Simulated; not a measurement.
# PdCs2I6, PBEsol: a self-consistent calculation at fixed positions

Program: an electronic-structure code (development build), plane waves with its own PAW datasets. The cell matches entry 4300058 of the Crystallography Open Database, at 1.027 times its volume per atom.

## Input

Lengths are in Å, energies in eV and positions fractional. Keys for the starting density, mixing and convergence are left out.

```yaml
crystal:
  lattice:
    - [-4.53346387, 4.53346387, 4.66108892]
    - [4.53346387, -4.53346387, 4.66108892]
    - [4.53346387, 4.53346387, -4.66108892]
  atoms:
    - { symbol: Pd, position: [0.0, 0.0, 0.0] }
    - { symbol: Cs, position: [0.75, 0.25, 0.5] }
    - { symbol: Cs, position: [0.25, 0.75, 0.5] }
    - { symbol: I, position: [0.79379, 0.79379, 0.58758] }
    - { symbol: I, position: [0.79379, 0.20621, 0.0] }
    - { symbol: I, position: [0.20621, 0.20621, 0.41242] }
    - { symbol: I, position: [0.20621, 0.79379, 0.0] }
    - { symbol: I, position: [0.65006, 0.65006, 0.0] }
    - { symbol: I, position: [0.34994, 0.34994, 0.0] }
kpoints:
  mp_grid: { grid: [3, 3, 3], shift: [0.0, 0.0, 0.0] }
magnetization:
  spin_polarized: false
scf:
  occupations: { method: gaussian, width: 0.2669 }
  lower_state_search: "off"
hamiltonian:
  pseudopotentials: { kind: paw }
  xc: pbesol
basis:
  ecutwfc: 420
```

## Result

- Free energy: -62679.0517 eV per cell, -6964.3391 eV per atom (its zero depends on the PAW datasets)
- Energy extrapolated to zero smearing: -62679.0482 eV per cell
- Valence electrons: 138
- k-points at the start of the run: 6
- Spin: not polarised

Electrons near each atom are the smooth valence density's integral over a sphere (radii in Å: Pd 1.40, Cs 1.40, I 1.40). The spheres may overlap, only waves up to 11 Å⁻¹ are summed, and the values aren't ionic charges.

| Atom | Electrons |
|---|---|
| Pd 1 | 17.25 |
| Cs 2 | 6.68 |
| Cs 3 | 6.68 |
| I 4 | 15.08 |
| I 5 | 15.08 |
| I 6 | 15.08 |
| I 7 | 15.08 |
| I 8 | 14.99 |
| I 9 | 14.99 |

Long-wave Fourier components of the smooth valence density, as its integral over the cell times exp(-iG·r), in electrons:

| h k l | d, Å | Re | Im |
|---|---|---|---|
| 0 1 0 | 6.500 | 15.0 | 0.00 |
| 0 1 -1 | 6.500 | 15.0 | 0.00 |
| 1 0 0 | 6.500 | 15.0 | 0.00 |
| 1 0 -1 | 6.500 | 15.0 | 0.00 |
| 0 0 1 | 6.411 | 36.9 | 0.00 |
| 1 -1 0 | 6.411 | 36.9 | 0.00 |
| 1 1 -1 | 4.661 | 49.1 | 0.00 |
| 1 -1 1 | 4.534 | 6.19 | 0.00 |
| 1 -1 -1 | 4.534 | 6.19 | 0.00 |
| 0 2 -1 | 3.770 | 18.1 | 0.00 |
| 1 1 0 | 3.770 | 18.1 | 0.00 |
| 1 1 -2 | 3.770 | 18.1 | 0.00 |
| 2 0 -1 | 3.770 | 18.1 | 0.00 |
| 0 1 1 | 3.718 | -11.6 | 0.00 |

This state isn't known to be the ground state.
